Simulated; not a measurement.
# Zn2AgAu, a composed functional: a self-consistent calculation at fixed positions

Program: an electronic-structure code (development build), plane waves with its own PAW datasets. The cell matches entry 2310025 of the Crystallography Open Database, at 1.026 times its volume per atom.

## Input

Lengths are in Å, energies in eV and positions fractional. Keys for the starting density, mixing and convergence are left out.

```yaml
crystal:
  lattice:
    - [0.0, 3.175151, 3.175151]
    - [3.175151, 0.0, 3.175151]
    - [3.175151, 3.175151, 0.0]
  atoms:
    - { symbol: Zn, position: [0.25, 0.25, 0.25] }
    - { symbol: Zn, position: [0.75, 0.75, 0.75] }
    - { symbol: Ag, position: [0.0, 0.0, 0.0] }
    - { symbol: Au, position: [0.5, 0.5, 0.5] }
kpoints:
  mp_grid: { grid: [3, 3, 3], shift: [0, 0, 0] }
magnetization:
  spin_polarized: false
scf:
  occupations: { method: cold, width: 0.0208 }
hamiltonian:
  pseudopotentials: { kind: paw }
  xc:
    exchange: pbe
    correlation: pbe
    exx: { coeff: 0.241, omega: 0.177 }
basis:
  ecutwfc: 420
```

## Result

The hybrid ran on the mesh above. Its free energy and density were then corrected to a 5×5×5 mesh, by adding the change that a PBE run showed between the two meshes.

- Free energy: -27384.5438 eV per cell, -6846.1359 eV per atom (its zero depends on the PAW datasets)
- Valence electrons: 62
- k-points at the start of the run: 4
- Spin: not polarised

Electrons near each atom are the smooth valence density's integral over a sphere (radii in Å: Zn 1.40, Ag 1.40, Au 1.40). The spheres may overlap, only waves up to 11 Å⁻¹ are summed, and the values aren't ionic charges.

| Atom | Electrons |
|---|---|
| Zn 1 | 11.29 |
| Zn 2 | 11.29 |
| Ag 3 | 18.16 |
| Au 4 | 17.93 |

Long-wave Fourier components of the smooth valence density, as its integral over the cell times exp(-iG·r), in electrons:

| h k l | d, Å | Re | Im |
|---|---|---|---|
| 0 1 0 | 3.666 | 0.68 | 0.00 |
| 1 0 0 | 3.666 | 0.68 | 0.00 |
| 1 1 1 | 3.666 | 0.68 | 0.00 |
| 0 0 1 | 3.666 | 0.68 | 0.00 |
| 0 1 1 | 3.175 | 8.07 | 0.00 |
| 1 0 1 | 3.175 | 8.07 | 0.00 |
| 1 1 0 | 3.175 | 8.07 | 0.00 |
| 1 2 1 | 2.245 | 32.1 | 0.00 |
| 2 1 1 | 2.245 | 32.1 | 0.00 |
| 0 1 -1 | 2.245 | 32.1 | 0.00 |
| 1 0 -1 | 2.245 | 32.1 | 0.00 |
| 1 1 2 | 2.245 | 32.1 | 0.00 |
| 1 -1 0 | 2.245 | 32.1 | 0.00 |
| 1 2 2 | 1.915 | 1.37 | 0.00 |

This state isn't known to be the ground state.
